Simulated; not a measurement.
# Tl4Sn3Cd, PBE: a self-consistent calculation at fixed positions

Program: an electronic-structure code (development build), plane waves with its own PAW datasets. The cell is a crystal's, with a point defect. It was generated, and needn't be a real material.

## Input

Lengths are in Å, energies in eV and positions fractional. Keys for the starting density, mixing and convergence are left out.

```yaml
crystal:
  lattice:
    - [5.086435, -0.015576, 0.029169]
    - [0.009387, 5.064789, 4.377875]
    - [0.04054, -5.086994, 4.403821]
  atoms:
    - { symbol: Tl, position: [0.504327, 0.732503, 0.26344] }
    - { symbol: Tl, position: [0.517734, 0.261067, 0.766272] }
    - { symbol: Sn, position: [0.041674, 0.524922, 0.010444] }
    - { symbol: Sn, position: [0.996257, 0.964706, 0.480789] }
    - { symbol: Sn, position: [0.506747, 0.228839, 0.262374] }
    - { symbol: Cd, position: [0.493179, 0.752469, 0.74999] }
    - { symbol: Tl, position: [0.044138, 0.986901, 0.031708] }
    - { symbol: Tl, position: [0.973349, 0.49647, 0.490099] }
kpoints:
  mp_grid: { grid: [4, 3, 3], shift: [0.5, 0.0, 0.5] }
magnetization:
  spin_polarized: false
scf:
  occupations: { method: fermi_dirac }
  lower_state_search: "off"
hamiltonian:
  pseudopotentials: { kind: paw }
  xc: pbe
basis:
  ecutwfc: 420
```

## Result

- Free energy: -72102.9300 eV per cell, -9012.8662 eV per atom (its zero depends on the PAW datasets)
- Energy extrapolated to zero smearing: -72102.8751 eV per cell
- Valence electrons: 114
- k-points at the start of the run: 18
- Spin: not polarised

Electrons near each atom are the smooth valence density's integral over a sphere (radii in Å: Tl 1.40, Sn 1.40, Cd 1.40). The spheres may overlap, only waves up to 11 Å⁻¹ are summed, and the values aren't ionic charges.

| Atom | Electrons |
|---|---|
| Tl 1 | 11.30 |
| Tl 2 | 11.23 |
| Sn 3 | 12.11 |
| Sn 4 | 12.11 |
| Sn 5 | 12.10 |
| Cd 6 | 18.63 |
| Tl 7 | 11.29 |
| Tl 8 | 11.27 |

Long-wave Fourier components of the smooth valence density, as its integral over the cell times exp(-iG·r), in electrons:

| h k l | d, Å | Re | Im |
|---|---|---|---|
| 0 0 1 | 6.658 | -0.89 | 0.80 |
| 0 1 0 | 6.625 | -0.28 | 11.3 |
| 1 0 0 | 5.086 | -6.70 | -2.58 |
| 0 1 -1 | 5.076 | 5.54 | 2.08 |
| 0 1 1 | 4.391 | -9.53 | -3.19 |
| 1 0 1 | 4.067 | -0.20 | -16.5 |
| 1 1 0 | 4.043 | 2.42 | -2.82 |
| 1 -1 0 | 4.025 | -2.44 | 0.49 |
| 1 0 -1 | 4.017 | 0.15 | 3.11 |
| 1 -1 1 | 3.604 | -11.4 | -1.87 |
| 1 1 -1 | 3.582 | -9.60 | 1.88 |
| 1 1 1 | 3.342 | 6.62 | 2.59 |
| 0 0 2 | 3.329 | -6.16 | 3.14 |
| 0 2 0 | 3.312 | -6.32 | 0.17 |

This state isn't known to be the ground state.
